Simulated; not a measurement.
# Zn6Au6, PBE: a self-consistent calculation at fixed positions

Program: an electronic-structure code (development build), plane waves with its own PAW datasets. The cell is a slab in vacuum. It was generated, and needn't be a real material.

## Input

Lengths are in Å, energies in eV and positions fractional. Keys for the starting density, mixing and convergence are left out.

```yaml
crystal:
  lattice:
    - [3.227591, 0.0, 0.0]
    - [-0.001507, -3.239126, 0.0]
    - [0.0, 0.0, 30.530989]
  atoms:
    - { symbol: Zn, position: [0.503179, 0.477341, 0.026858] }
    - { symbol: Zn, position: [0.485378, 0.496326, 0.132175] }
    - { symbol: Zn, position: [0.475545, 0.504733, 0.240065] }
    - { symbol: Zn, position: [0.494204, 0.51411, 0.344914] }
    - { symbol: Zn, position: [0.487403, 0.519302, 0.449881] }
    - { symbol: Zn, position: [0.486968, 0.499004, 0.558151] }
    - { symbol: Au, position: [0.004422, 0.991528, 0.079723] }
    - { symbol: Au, position: [0.001487, 0.004024, 0.186453] }
    - { symbol: Au, position: [0.974943, 0.003021, 0.291227] }
    - { symbol: Au, position: [0.988131, 0.023263, 0.397243] }
    - { symbol: Au, position: [0.996557, 0.026993, 0.501054] }
    - { symbol: Au, position: [0.989463, 0.014889, 0.60791] }
kpoints:
  mp_grid: { grid: [6, 6, 1], shift: [0.5, 0.5, 0.0] }
magnetization:
  spin_polarized: false
scf:
  occupations: { method: gaussian, width: 0.0243 }
  lower_state_search: "off"
hamiltonian:
  pseudopotentials: { kind: paw }
  xc: pbe
basis:
  ecutwfc: 420
```

## Result

- Free energy: -98811.2359 eV per cell, -8234.2697 eV per atom (its zero depends on the PAW datasets)
- Energy extrapolated to zero smearing: -98811.2357 eV per cell
- Valence electrons: 186
- k-points at the start of the run: 18
- Spin: not polarised

Electrons near each atom are the smooth valence density's integral over a sphere (radii in Å: Zn 1.40, Au 1.40). The spheres may overlap, only waves up to 11 Å⁻¹ are summed, and the values aren't ionic charges.

| Atom | Electrons |
|---|---|
| Zn 1 | 10.96 |
| Zn 2 | 11.13 |
| Zn 3 | 11.17 |
| Zn 4 | 11.16 |
| Zn 5 | 11.18 |
| Zn 6 | 11.13 |
| Au 7 | 17.82 |
| Au 8 | 17.81 |
| Au 9 | 17.84 |
| Au 10 | 17.83 |
| Au 11 | 17.80 |
| Au 12 | 17.70 |

Long-wave Fourier components of the smooth valence density, as its integral over the cell times exp(-iG·r), in electrons:

| h k l | d, Å | Re | Im |
|---|---|---|---|
| 0 0 1 | 30.531 | -38.3 | -76.2 |
| 0 0 2 | 15.265 | 20.9 | -27.4 |
| 0 0 3 | 10.177 | -8.48 | -1.75 |
| 0 0 4 | 7.633 | -7.08 | -22.3 |
| 0 0 5 | 6.106 | 7.66 | -8.65 |
| 0 0 6 | 5.088 | -11.1 | -1.20 |
| 0 0 7 | 4.362 | -3.06 | -15.3 |
| 0 0 8 | 3.816 | 2.24 | -0.21 |
| 0 0 9 | 3.392 | -21.8 | 3.04 |
| 0 1 0 | 3.239 | 22.2 | -4.39 |
| 1 0 0 | 3.228 | 22.3 | -0.20 |
| 0 1 1 | 3.221 | -12.4 | -3.38 |
| 0 1 -1 | 3.221 | -13.1 | 7.89 |
| 1 0 1 | 3.210 | -13.4 | -7.01 |

This state isn't known to be the ground state.
